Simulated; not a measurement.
# KAs6RhRb2, r2SCAN with spin-orbit coupling: a self-consistent calculation at fixed positions

Program: an electronic-structure code (development build), plane waves with its own PAW datasets. The cell is a known structure type with other elements put in, then strained and with its atoms displaced. It was generated, and needn't be a real material.

## Input

Lengths are in Å, energies in eV and positions fractional. Keys for the starting density, mixing and convergence are left out.

```yaml
crystal:
  lattice:
    - [0.158273, 4.787614, 4.870053]
    - [4.930547, 0.064425, 4.963901]
    - [4.976842, 4.927758, 0.018129]
  atoms:
    - { symbol: K, position: [0.494153, 0.501721, 0.507254] }
    - { symbol: As, position: [0.780774, 0.226659, 0.22009] }
    - { symbol: As, position: [0.227075, 0.770954, 0.22572] }
    - { symbol: As, position: [0.226961, 0.771629, 0.776419] }
    - { symbol: As, position: [0.772836, 0.222146, 0.776048] }
    - { symbol: As, position: [0.222878, 0.217166, 0.77863] }
    - { symbol: As, position: [0.777702, 0.769081, 0.229332] }
    - { symbol: Rh, position: [0.997443, 0.003806, 0.003885] }
    - { symbol: Rb, position: [0.247019, 0.252984, 0.252257] }
    - { symbol: Rb, position: [0.752569, 0.744719, 0.745591] }
kpoints:
  mp_grid: { grid: [4, 3, 3], shift: [0.5, 0.0, 0.0] }
magnetization:
  noncollinear: true
  spin_orbit: true
scf:
  occupations: { method: methfessel_paxton, width: 0.0151 }
hamiltonian:
  pseudopotentials: { kind: paw_fr }
  xc: r2scan
basis:
  ecutwfc: 500
```

## Result

- Free energy: -43661.4637 eV per cell, -4366.1464 eV per atom (its zero depends on the PAW datasets)
- Energy extrapolated to zero smearing: -43661.4636 eV per cell
- Valence electrons: 134
- k-points at the start of the run: 18
- Spin: spinor wavefunctions, with every site's spin moment under 0.01 μB

Electrons near each atom are the smooth valence density's integral over a sphere (radii in Å: K 1.40, As 1.40, Rh 1.40, Rb 1.40). The spheres may overlap, only waves up to 11 Å⁻¹ are summed, and the values aren't ionic charges.

| Atom | Electrons |
|---|---|
| K 1 | 8.28 |
| As 2 | 14.25 |
| As 3 | 14.20 |
| As 4 | 14.12 |
| As 5 | 14.19 |
| As 6 | 14.24 |
| As 7 | 14.12 |
| Rh 8 | 17.85 |
| Rb 9 | 7.52 |
| Rb 10 | 7.52 |

Long-wave Fourier components of the smooth valence density, as its integral over the cell times exp(-iG·r), in electrons:

| h k l | d, Å | Re | Im |
|---|---|---|---|
| 1 1 1 | 5.714 | 20.3 | -0.19 |
| 0 0 1 | 5.687 | 19.9 | -0.10 |
| 0 1 0 | 5.612 | 18.9 | 0.03 |
| 1 0 0 | 5.471 | 20.1 | -0.15 |
| 1 1 0 | 4.907 | 34.9 | -0.94 |
| 0 1 1 | 4.870 | 34.6 | -0.76 |
| 1 0 1 | 4.822 | 34.4 | -1.16 |
| 1 1 2 | 3.502 | 7.74 | -1.32 |
| 1 2 1 | 3.498 | 7.80 | -0.96 |
| 0 1 -1 | 3.467 | 7.67 | -1.91 |
| 1 0 -1 | 3.417 | 7.73 | 1.27 |
| 2 1 1 | 3.411 | 7.55 | -1.29 |
| 1 -1 0 | 3.356 | 7.07 | 0.76 |
| 1 2 2 | 2.986 | 2.89 | -0.41 |

A later search on this cell and these settings reached a lower state, so the state above isn't the ground state.
